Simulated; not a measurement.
# Tl8Co, PBE0: a self-consistent calculation at fixed positions

Program: an electronic-structure code (development build), plane waves with its own PAW datasets. The system is an isolated atom, molecule or cluster in a periodic box.

## Input

Lengths are in Å, energies in eV and positions fractional. Keys for the starting density, mixing and convergence are left out.

```yaml
crystal:
  lattice:
    - [15.475302, 0.0, 0.0]
    - [0.0, 15.456652, 0.0]
    - [0.0, 0.0, 16.187871]
  atoms:
    - { symbol: Tl, position: [0.413371368, 0.648103321, 0.558149941] }
    - { symbol: Tl, position: [0.441671684, 0.487955041, 0.663998788] }
    - { symbol: Tl, position: [0.351472588, 0.51850391, 0.396531703] }
    - { symbol: Tl, position: [0.383758799, 0.359576746, 0.507166045] }
    - { symbol: Tl, position: [0.621329023, 0.632378045, 0.488124849] }
    - { symbol: Tl, position: [0.567012607, 0.503629318, 0.336001212] }
    - { symbol: Tl, position: [0.648527412, 0.471571607, 0.596059282] }
    - { symbol: Tl, position: [0.591600269, 0.351896679, 0.441170297] }
    - { symbol: Co, position: [0.505332085, 0.493335826, 0.498156967], spin: 3 }
kpoints:
  mp_grid: { grid: [1, 1, 1], shift: [0, 0, 0] }
magnetization:
  spin_polarized: true
scf:
  occupations: { method: fermi_dirac }
hamiltonian:
  pseudopotentials: { kind: paw }
  xc: pbe0
total_charge: -1
basis:
  ecutwfc: 420
```

## Result

- Free energy: -96677.3755 eV per cell, -10741.9306 eV per atom (its zero depends on the PAW datasets)
- Valence electrons: 122
- k-points at the start of the run: 1
- Spin: collinear
- Total spin moment of the cell: about 2.0 μB

Electrons near each atom are the smooth valence density's integral over a sphere (radii in Å: Tl 1.40, Co 1.39). The spheres may overlap, only waves up to 11 Å⁻¹ are summed, and the values aren't ionic charges. The spin moments are the program's own, from other spheres that don't overlap.

| Atom | Electrons | Spin moment, μB |
|---|---|---|
| Tl 1 | 11.21 | 0.02 |
| Tl 2 | 11.22 | -0.03 |
| Tl 3 | 11.21 | -0.06 |
| Tl 4 | 11.23 | 0.06 |
| Tl 5 | 11.23 | 0.06 |
| Tl 6 | 11.25 | -0.03 |
| Tl 7 | 11.25 | -0.06 |
| Tl 8 | 11.27 | 0.00 |
| Co 9 | 16.38 | 1.98 |

Long-wave Fourier components of the smooth valence density, as its integral over the cell times exp(-iG·r), in electrons:

| h k l | d, Å | Re | Im |
|---|---|---|---|
| 0 0 1 | 16.188 | -99.8 | -1.11 |
| 1 0 0 | 15.475 | -95.6 | 1.87 |
| 0 1 0 | 15.457 | -99.1 | -2.60 |
| 1 0 1 | 11.186 | 80.1 | -1.26 |
| 1 0 -1 | 11.186 | 75.6 | -2.21 |
| 0 1 1 | 11.179 | 76.0 | 3.16 |
| 0 1 -1 | 11.179 | 81.9 | 1.08 |
| 1 1 0 | 10.936 | 78.5 | 0.29 |
| 1 -1 0 | 10.936 | 77.8 | -3.93 |
| 1 1 1 | 9.062 | -58.4 | -0.29 |
| 1 1 -1 | 9.062 | -64.2 | 0.29 |
| 1 -1 1 | 9.062 | -65.8 | 2.80 |
| 1 -1 -1 | 9.062 | -59.6 | 4.09 |
| 0 0 2 | 8.094 | 53.2 | 1.48 |

This state isn't known to be the ground state.
